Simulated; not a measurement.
# Se4CrNb2, PBE: a self-consistent calculation at fixed positions

Program: an electronic-structure code (development build), plane waves with its own PAW datasets. The cell is a crystal's, with a point defect. It was generated, and needn't be a real material.

## Input

Lengths are in Å, energies in eV and positions fractional. Keys for the starting density, mixing and convergence are left out.

```yaml
crystal:
  lattice:
    - [-0.006996, 3.511824, -0.006381]
    - [4.029735, -1.773971, 5.557588]
    - [3.057421, 0.003961, -5.53766]
  atoms:
    - { symbol: Se, position: [0.629866, 0.259069, 0.968872] }
    - { symbol: Se, position: [0.376288, 0.732404, 0.024189] }
    - { symbol: Se, position: [0.996827, 0.011829, 0.007829] }
    - { symbol: Cr, position: [0.914019, 0.79206, 0.552709] }
    - { symbol: Se, position: [0.121773, 0.209427, 0.464152] }
    - { symbol: Nb, position: [0.231852, 0.528167, 0.313302] }
    - { symbol: Nb, position: [0.732485, 0.491239, 0.677785] }
kpoints:
  mp_grid: { grid: [5, 3, 3], shift: [0.0, 0.5, 0.5] }
magnetization:
  spin_polarized: false
scf:
  occupations: { method: fermi_dirac }
  lower_state_search: "off"
hamiltonian:
  pseudopotentials: { kind: paw }
  xc: pbe
basis:
  ecutwfc: 420
```

## Result

- Free energy: -34357.5446 eV per cell, -4908.2207 eV per atom (its zero depends on the PAW datasets)
- Energy extrapolated to zero smearing: -34357.4677 eV per cell
- Valence electrons: 104
- k-points at the start of the run: 23
- Spin: not polarised

Electrons near each atom are the smooth valence density's integral over a sphere (radii in Å: Se 1.40, Cr 1.40, Nb 1.40). The spheres may overlap, only waves up to 11 Å⁻¹ are summed, and the values aren't ionic charges.

| Atom | Electrons |
|---|---|
| Se 1 | 15.12 |
| Se 2 | 15.12 |
| Se 3 | 15.14 |
| Cr 4 | 13.43 |
| Se 5 | 15.25 |
| Nb 6 | 11.44 |
| Nb 7 | 11.45 |

Long-wave Fourier components of the smooth valence density, as its integral over the cell times exp(-iG·r), in electrons:

| h k l | d, Å | Re | Im |
|---|---|---|---|
| 0 1 0 | 6.209 | -2.96 | -1.53 |
| 0 0 1 | 5.726 | 7.57 | 0.50 |
| 0 1 -1 | 5.545 | 13.7 | 0.83 |
| 0 1 1 | 3.528 | 11.0 | 0.36 |
| 0 2 -1 | 3.402 | 7.89 | 0.19 |
| 1 -1 0 | 3.384 | 11.7 | 0.54 |
| 1 0 0 | 3.375 | 12.3 | -2.27 |
| 0 1 -2 | 3.160 | 6.22 | -2.92 |
| 0 2 0 | 3.105 | -15.5 | -5.32 |
| 1 -1 1 | 3.072 | 0.42 | 4.21 |
| 1 0 -1 | 3.068 | -1.06 | 4.24 |
| 0 0 2 | 2.863 | 38.5 | -1.59 |
| 1 -1 -1 | 2.777 | -33.9 | 1.49 |
| 0 2 -2 | 2.772 | -36.7 | -0.97 |

This state isn't known to be the ground state.
